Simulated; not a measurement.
# Al3Pr2Si2, BLYP: a self-consistent calculation at fixed positions

Program: an electronic-structure code (development build), plane waves with its own PAW datasets. The cell is disordered. It was generated, and needn't be a real material.

## Input

Lengths are in Å, energies in eV and positions fractional. Keys for the starting density, mixing and convergence are left out.

```yaml
crystal:
  lattice:
    - [5.014097, 0.240604, 0.759192]
    - [-0.080551, 5.511851, -0.41006]
    - [0.342837, 2.059005, 5.373453]
  atoms:
    - { symbol: Al, position: [0.485967, 0.164114, 0.264386] }
    - { symbol: Pr, position: [0.64156, 0.706601, 0.118992] }
    - { symbol: Pr, position: [0.962057, 0.228175, 0.576335] }
    - { symbol: Al, position: [0.589247, 0.6355, 0.649753] }
    - { symbol: Al, position: [0.396745, 0.173424, 0.855757] }
    - { symbol: Si, position: [0.958206, 0.271148, 0.06569] }
    - { symbol: Si, position: [0.121047, 0.760272, 0.460518] }
kpoints:
  mp_grid: { grid: [4, 4, 4], shift: [0.5, 0.0, 0.0] }
magnetization:
  spin_polarized: false
scf:
  occupations: { method: cold, width: 0.2187 }
  lower_state_search: "off"
hamiltonian:
  pseudopotentials: { kind: paw }
  xc: blyp
basis:
  ecutwfc: 420
```

## Result

- Free energy: -16806.9410 eV per cell, -2400.9916 eV per atom (its zero depends on the PAW datasets)
- Energy extrapolated to zero smearing: -16806.8639 eV per cell
- Valence electrons: 43
- k-points at the start of the run: 32
- Spin: not polarised

Electrons near each atom are the smooth valence density's integral over a sphere (radii in Å: Al 1.40, Pr 1.40, Si 1.40). The spheres may overlap, only waves up to 11 Å⁻¹ are summed, and the values aren't ionic charges.

| Atom | Electrons |
|---|---|
| Al 1 | 2.29 |
| Pr 2 | 10.59 |
| Pr 3 | 10.63 |
| Al 4 | 2.13 |
| Al 5 | 2.30 |
| Si 6 | 3.43 |
| Si 7 | 3.25 |

Long-wave Fourier components of the smooth valence density, as its integral over the cell times exp(-iG·r), in electrons:

| h k l | d, Å | Re | Im |
|---|---|---|---|
| 0 0 1 | 5.391 | -1.79 | -2.83 |
| 0 1 0 | 5.292 | -0.95 | -2.13 |
| 1 0 0 | 4.954 | 3.02 | 7.98 |
| 0 1 1 | 4.476 | 5.87 | 9.07 |
| 1 0 1 | 4.123 | -7.04 | 9.39 |
| 1 -1 0 | 3.696 | 4.71 | 8.72 |
| 1 1 1 | 3.590 | -6.94 | 3.20 |
| 1 1 0 | 3.542 | -1.31 | -12.5 |
| 0 1 -1 | 3.327 | -8.10 | 5.53 |
| 1 0 -1 | 3.306 | -10.7 | -1.42 |
| 1 -1 -1 | 3.105 | 5.48 | 0.83 |
| 1 -1 1 | 2.995 | 3.22 | -4.51 |
| 0 1 2 | 2.743 | 0.44 | -0.81 |
| 0 2 1 | 2.703 | 0.25 | 0.47 |

This state isn't known to be the ground state.
